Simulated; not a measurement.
# Tb2Ir2In8, PBE: a self-consistent calculation at fixed positions

Program: an electronic-structure code (development build), plane waves with its own PAW datasets. The cell is a known structure type with other elements put in, then strained and with its atoms displaced. It was generated, and needn't be a real material.

## Input

Lengths are in Å, energies in eV and positions fractional. Keys for the starting density, mixing and convergence are left out.

```yaml
crystal:
  lattice:
    - [4.431009, -0.007807, -0.037282]
    - [2.230102, -8.181055, 0.093175]
    - [0.059705, 0.095772, -7.014497]
  atoms:
    - { symbol: Tb, position: [0.383055, 0.231689, 0.750705] }
    - { symbol: Tb, position: [0.652883, 0.750019, 0.247457] }
    - { symbol: Ir, position: [0.728648, 0.566746, 0.742206] }
    - { symbol: Ir, position: [0.293079, 0.436132, 0.247046] }
    - { symbol: In, position: [0.212436, 0.616833, 0.954339] }
    - { symbol: In, position: [0.822775, 0.376369, 0.462879] }
    - { symbol: In, position: [0.823614, 0.373192, 0.051027] }
    - { symbol: In, position: [0.170305, 0.620909, 0.556466] }
    - { symbol: In, position: [0.553965, 0.861802, 0.750478] }
    - { symbol: In, position: [0.454927, 0.135379, 0.252164] }
    - { symbol: In, position: [0.983404, 0.017111, 0.994247] }
    - { symbol: In, position: [0.980728, 0.008506, 0.475701] }
kpoints:
  mp_grid: { grid: [4, 3, 3], shift: [0.5, 0.5, 0.5] }
magnetization:
  spin_polarized: false
scf:
  occupations: { method: fermi_dirac }
  lower_state_search: "off"
hamiltonian:
  pseudopotentials: { kind: paw }
  xc: pbe
basis:
  ecutwfc: 420
```

## Result

- Free energy: -88533.1301 eV per cell, -7377.7608 eV per atom (its zero depends on the PAW datasets)
- Energy extrapolated to zero smearing: -88532.2503 eV per cell
- Valence electrons: 176
- k-points at the start of the run: 18
- Spin: not polarised

Electrons near each atom are the smooth valence density's integral over a sphere (radii in Å: Tb 1.40, Ir 1.40, In 1.40). The spheres may overlap, only waves up to 11 Å⁻¹ are summed, and the values aren't ionic charges.

| Atom | Electrons |
|---|---|
| Tb 1 | 16.88 |
| Tb 2 | 16.86 |
| Ir 3 | 16.39 |
| Ir 4 | 16.30 |
| In 5 | 11.79 |
| In 6 | 11.82 |
| In 7 | 11.77 |
| In 8 | 11.84 |
| In 9 | 11.72 |
| In 10 | 11.74 |
| In 11 | 11.53 |
| In 12 | 11.52 |

Long-wave Fourier components of the smooth valence density, as its integral over the cell times exp(-iG·r), in electrons:

| h k l | d, Å | Re | Im |
|---|---|---|---|
| 0 1 0 | 8.175 | -22.0 | -2.08 |
| 0 0 1 | 7.012 | -0.14 | -0.37 |
| 0 1 -1 | 5.396 | 5.21 | -0.41 |
| 0 1 1 | 5.252 | -4.39 | -0.90 |
| 1 1 0 | 4.280 | -11.9 | 2.15 |
| 1 0 0 | 4.272 | -7.87 | 4.66 |
| 0 2 0 | 4.087 | 6.68 | -6.57 |
| 1 0 1 | 3.687 | -1.25 | -3.58 |
| 1 1 1 | 3.669 | 8.47 | -1.99 |
| 1 1 -1 | 3.639 | -4.27 | 1.34 |
| 1 0 -1 | 3.611 | -2.74 | -0.32 |
| 0 2 -1 | 3.574 | -13.5 | 0.26 |
| 0 0 2 | 3.506 | -21.1 | -0.58 |
| 0 2 1 | 3.490 | 12.3 | -1.40 |

This state isn't known to be the ground state.
